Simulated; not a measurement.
# O4Pd2, HSE06: a self-consistent calculation at fixed positions

Program: an electronic-structure code (development build), plane waves with its own PAW datasets. The cell is a known structure type with other elements put in, at an estimated volume. It was generated, and needn't be a real material.

## Input

Lengths are in Å, energies in eV and positions fractional. Keys for the starting density, mixing and convergence are left out.

```yaml
crystal:
  lattice:
    - [0.0, 2.955291, 2.955291]
    - [2.955291, 0.0, 2.955291]
    - [2.955291, 2.955291, 0.0]
  atoms:
    - { symbol: O, position: [0.625, 0.625, 0.625] }
    - { symbol: O, position: [0.125, 0.625, 0.625] }
    - { symbol: O, position: [0.625, 0.625, 0.125] }
    - { symbol: O, position: [0.625, 0.125, 0.625] }
    - { symbol: Pd, position: [0.0, 0.0, 0.0] }
    - { symbol: Pd, position: [0.25, 0.25, 0.25] }
kpoints:
  mp_grid: { grid: [3, 3, 3], shift: [0, 0, 0] }
magnetization:
  spin_polarized: false
scf:
  occupations: { method: fermi_dirac }
hamiltonian:
  pseudopotentials: { kind: paw }
  xc: hse06
basis:
  ecutwfc: 420
```

## Result

The hybrid ran on the mesh above. Its free energy and density were then corrected to a 5×5×5 mesh, by adding the change that a PBE run showed between the two meshes.

- Free energy: -16194.9958 eV per cell, -2699.1660 eV per atom (its zero depends on the PAW datasets)
- Valence electrons: 60
- k-points at the start of the run: 4
- Spin: not polarised

Electrons near each atom are the smooth valence density's integral over a sphere (radii in Å: O 0.95, Pd 1.40). The spheres may overlap, only waves up to 11 Å⁻¹ are summed, and the values aren't ionic charges.

| Atom | Electrons |
|---|---|
| O 1 | 5.39 |
| O 2 | 5.39 |
| O 3 | 5.39 |
| O 4 | 5.39 |
| Pd 5 | 17.27 |
| Pd 6 | 17.27 |

Long-wave Fourier components of the smooth valence density, as the integral over the cell of the density times exp(-iG·r), in electrons:

| h k l | d, Å | Re | Im |
|---|---|---|---|
| 0 0 1 | 3.413 | 6.16 | -6.16 |
| 0 1 0 | 3.413 | 6.16 | -6.16 |
| 1 0 0 | 3.413 | 6.16 | -6.16 |
| 1 1 1 | 3.413 | 6.16 | 6.16 |
| 0 1 -1 | 2.090 | 15.7 | 0.00 |
| 1 0 -1 | 2.090 | 15.7 | 0.00 |
| 1 1 2 | 2.090 | 15.7 | 0.00 |
| 1 -1 0 | 2.090 | 15.7 | 0.00 |
| 1 2 1 | 2.090 | 15.7 | 0.00 |
| 2 1 1 | 2.090 | 15.7 | 0.00 |
| 0 1 2 | 1.782 | 9.70 | 9.70 |
| 0 2 1 | 1.782 | 9.70 | 9.70 |
| 1 0 2 | 1.782 | 9.70 | 9.70 |
| 1 1 -1 | 1.782 | 9.70 | -9.70 |

This state isn't known to be the ground state.
